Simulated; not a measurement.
# Np, r2SCAN with spin-orbit coupling: a self-consistent calculation at fixed positions

Program: an electronic-structure code (development build), plane waves with its own PAW datasets. The cell is a known structure type with other elements put in, at an estimated volume. It was generated, and needn't be a real material.

## Input

Lengths are in Å, energies in eV and positions fractional. Keys for the starting density, mixing and convergence are left out.

```yaml
crystal:
  lattice:
    - [0.0, 2.782248, 2.782248]
    - [2.782248, 0.0, 2.782248]
    - [2.782248, 2.782248, 0.0]
  atoms:
    - { symbol: Np, position: [0.0, 0.0, 0.0] }
kpoints:
  mp_grid: { grid: [6, 6, 6], shift: [0.0, 0.0, 0.0] }
magnetization:
  noncollinear: true
  spin_orbit: true
scf:
  occupations: { method: fermi_dirac }
hamiltonian:
  pseudopotentials: { kind: paw_fr }
  xc: r2scan
basis:
  ecutwfc: 500
```

## Result

- Free energy: -14540.5752 eV per cell, -14540.5752 eV per atom (its zero depends on the PAW datasets)
- Energy extrapolated to zero smearing: -14540.4400 eV per cell
- Valence electrons: 15
- k-points at the start of the run: 16
- Spin: spinor wavefunctions, with every site's spin moment under 0.01 μB

Electrons near each atom are the smooth valence density's integral over a sphere (radii in Å: Np 1.40). The spheres may overlap, only waves up to 11 Å⁻¹ are summed, and the values aren't ionic charges.

| Atom | Electrons |
|---|---|
| Np 1 | 11.81 |

Long-wave Fourier components of the smooth valence density, as the integral over the cell of the density times exp(-iG·r), in electrons:

| h k l | d, Å | Re | Im |
|---|---|---|---|
| 0 0 1 | 3.213 | 7.01 | 0.00 |
| 0 1 0 | 3.213 | 7.01 | 0.00 |
| 1 0 0 | 3.213 | 7.01 | 0.00 |
| 1 1 1 | 3.213 | 7.01 | 0.00 |
| 0 1 1 | 2.782 | 5.77 | 0.00 |
| 1 0 1 | 2.782 | 5.77 | 0.00 |
| 1 1 0 | 2.782 | 5.77 | 0.00 |
| 1 2 1 | 1.967 | 2.94 | 0.00 |
| 2 1 1 | 1.967 | 2.94 | 0.00 |
| 0 1 -1 | 1.967 | 2.94 | 0.00 |
| 1 0 -1 | 1.967 | 2.94 | 0.00 |
| 1 1 2 | 1.967 | 2.94 | 0.00 |
| 1 -1 0 | 1.967 | 2.94 | 0.00 |
| 1 2 2 | 1.678 | 1.63 | 0.00 |

A later search on this cell and these settings reached a lower state, so the state above isn't the ground state. An open f shell has many self-consistent states, and a run often ends in a higher one.
